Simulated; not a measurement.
# Rh6P4Mg, a composed functional +U: a self-consistent calculation at fixed positions

Program: an electronic-structure code (development build), plane waves with its own PAW datasets. The cell is strained, with displaced atoms. It was generated, and needn't be a real material.

## Input

Lengths are in Å, energies in eV and positions fractional. Keys for the starting density, mixing and convergence are left out.

```yaml
crystal:
  lattice:
    - [3.587765, 6.271231, -0.220655]
    - [-3.419292, 6.173963, -0.448591]
    - [0.114114, -0.193442, 3.432595]
  atoms:
    - { symbol: Rh, position: [0.135085, 0.690751, 0.532145] }
    - { symbol: Rh, position: [0.654387, 0.145958, 0.490988] }
    - { symbol: Rh, position: [0.187432, 0.179589, 0.491731] }
    - { symbol: Rh, position: [0.54696, 0.894529, 0.98805] }
    - { symbol: Rh, position: [0.925438, 0.587177, 0.037078] }
    - { symbol: Rh, position: [0.550148, 0.506431, 0.001778] }
    - { symbol: P, position: [0.329929, 0.34001, 0.067167] }
    - { symbol: Mg, position: [0.009889, 0.023877, 0.006373] }
    - { symbol: P, position: [0.791706, 0.393498, 0.471799] }
    - { symbol: P, position: [0.391723, 0.783403, 0.466977] }
    - { symbol: P, position: [0.812873, 0.810998, 0.536356] }
kpoints:
  mp_grid: { grid: [3, 3, 5], shift: [0.5, 0.5, 0.0] }
magnetization:
  spin_polarized: false
scf:
  occupations: { method: methfessel_paxton, width: 0.0356 }
  lower_state_search: "off"
hamiltonian:
  pseudopotentials: { kind: paw }
  xc:
    exchange: { pbe: { weight: 1.0, kappa: 0.533, mu: 0.1523 } }
    correlation: lyp
  hubbard:
    projectors: all-electron-ortho-atomic
    sites: [{ species: P, l: p, u_eff: 7.15 }]
basis:
  ecutwfc: 420
```

## Result

- Free energy: -42943.2295 eV per cell, -3903.9300 eV per atom (its zero depends on the PAW datasets)
- Energy extrapolated to zero smearing: -42943.2293 eV per cell
- Valence electrons: 132
- k-points at the start of the run: 23
- Spin: not polarised

Electrons near each atom are the smooth valence density's integral over a sphere (radii in Å: Rh 1.40, P 1.39, Mg 1.40). The spheres may overlap, only waves up to 11 Å⁻¹ are summed, and the values aren't ionic charges.

| Atom | Electrons |
|---|---|
| Rh 1 | 16.89 |
| Rh 2 | 16.71 |
| Rh 3 | 16.41 |
| Rh 4 | 16.71 |
| Rh 5 | 16.92 |
| Rh 6 | 16.82 |
| P 7 | 4.83 |
| Mg 8 | 9.29 |
| P 9 | 5.22 |
| P 10 | 5.44 |
| P 11 | 6.80 |

Eigenvalues of the Hubbard occupation matrices (for one spin):

- P 7 3p: 0.56 0.61 0.65
- P 9 3p: 0.58 0.64 0.67
- P 10 3p: 0.56 0.63 0.66
- P 11 3p: 0.55 0.57 0.60

Long-wave Fourier components of the smooth valence density, as its integral over the cell times exp(-iG·r), in electrons:

| h k l | d, Å | Re | Im |
|---|---|---|---|
| 1 1 0 | 6.191 | -6.08 | 4.28 |
| 1 0 0 | 6.177 | -1.50 | 4.01 |
| 0 1 0 | 6.005 | 0.18 | 6.55 |
| 2 1 0 | 3.607 | -12.3 | 5.85 |
| 1 2 0 | 3.504 | -12.2 | -6.07 |
| 1 -1 0 | 3.496 | -4.42 | -6.86 |
| 0 0 1 | 3.411 | 2.78 | -2.53 |
| 1 1 -1 | 3.139 | -4.08 | -19.2 |
| 0 1 -1 | 3.121 | -9.32 | 14.4 |
| 2 2 0 | 3.096 | 14.0 | 15.4 |
| 2 0 0 | 3.088 | 14.8 | -27.8 |
| 0 2 0 | 3.002 | 4.07 | -22.7 |
| 1 0 1 | 2.992 | -8.02 | 15.0 |
| 1 0 -1 | 2.980 | -11.1 | 16.8 |

This state isn't known to be the ground state.
